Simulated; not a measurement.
# Sc4Si8, PBE: a self-consistent calculation at fixed positions

Program: an electronic-structure code (development build), plane waves with its own PAW datasets. The cell is disordered. It was generated, and needn't be a real material.

## Input

Lengths are in Å, energies in eV and positions fractional. Keys for the starting density, mixing and convergence are left out.

```yaml
crystal:
  lattice:
    - [6.024169, 0.06767, 0.017649]
    - [0.644327, 5.63357, 0.50192]
    - [1.255369, -0.003002, 5.472083]
  atoms:
    - { symbol: Sc, position: [0.394167, 0.982501, 0.159108] }
    - { symbol: Sc, position: [0.915838, 0.330576, 0.464008] }
    - { symbol: Sc, position: [0.77166, 0.637966, 0.951181] }
    - { symbol: Sc, position: [0.399202, 0.450183, 0.336453] }
    - { symbol: Si, position: [0.070536, 0.719986, 0.184012] }
    - { symbol: Si, position: [0.30058, 0.021138, 0.62549] }
    - { symbol: Si, position: [0.277357, 0.640343, 0.752462] }
    - { symbol: Si, position: [0.765647, 0.190755, 0.105291] }
    - { symbol: Si, position: [0.104282, 0.307804, 0.844717] }
    - { symbol: Si, position: [0.520463, 0.340144, 0.857937] }
    - { symbol: Si, position: [0.013692, 0.839345, 0.560136] }
    - { symbol: Si, position: [0.676554, 0.978906, 0.468125] }
kpoints:
  mp_grid: { grid: [3, 3, 4], shift: [0.0, 0.0, 0.5] }
magnetization:
  spin_polarized: false
scf:
  occupations: { method: fermi_dirac }
  lower_state_search: "off"
hamiltonian:
  pseudopotentials: { kind: paw }
  xc: pbe
basis:
  ecutwfc: 420
```

## Result

- Free energy: -13626.7659 eV per cell, -1135.5638 eV per atom (its zero depends on the PAW datasets)
- Energy extrapolated to zero smearing: -13626.6436 eV per cell
- Valence electrons: 76
- k-points at the start of the run: 18
- Spin: not polarised

Electrons near each atom are the smooth valence density's integral over a sphere (radii in Å: Sc 1.40, Si 1.40). The spheres may overlap, only waves up to 11 Å⁻¹ are summed, and the values aren't ionic charges.

| Atom | Electrons |
|---|---|
| Sc 1 | 9.98 |
| Sc 2 | 9.82 |
| Sc 3 | 9.96 |
| Sc 4 | 9.90 |
| Si 5 | 3.74 |
| Si 6 | 4.17 |
| Si 7 | 4.13 |
| Si 8 | 3.94 |
| Si 9 | 3.93 |
| Si 10 | 3.85 |
| Si 11 | 4.13 |
| Si 12 | 3.86 |

Long-wave Fourier components of the smooth valence density, as its integral over the cell times exp(-iG·r), in electrons:

| h k l | d, Å | Re | Im |
|---|---|---|---|
| 1 0 0 | 5.837 | -2.93 | -0.36 |
| 0 1 0 | 5.628 | -6.72 | -3.15 |
| 0 0 1 | 5.448 | -0.54 | -9.34 |
| 1 0 1 | 4.496 | -10.4 | 12.0 |
| 1 1 0 | 4.277 | -4.48 | -5.65 |
| 0 1 1 | 4.093 | -1.30 | 7.39 |
| 1 -1 0 | 3.858 | -3.62 | -4.48 |
| 1 1 1 | 3.801 | -7.42 | -4.14 |
| 0 1 -1 | 3.757 | 5.10 | 11.6 |
| 1 0 -1 | 3.613 | -0.61 | -3.72 |
| 1 -1 1 | 3.281 | 3.87 | -6.96 |
| 1 1 -1 | 3.050 | -9.89 | -1.17 |
| 1 -1 -1 | 3.031 | 1.85 | -13.4 |
| 2 0 0 | 2.918 | -0.15 | 17.2 |

This state isn't known to be the ground state.
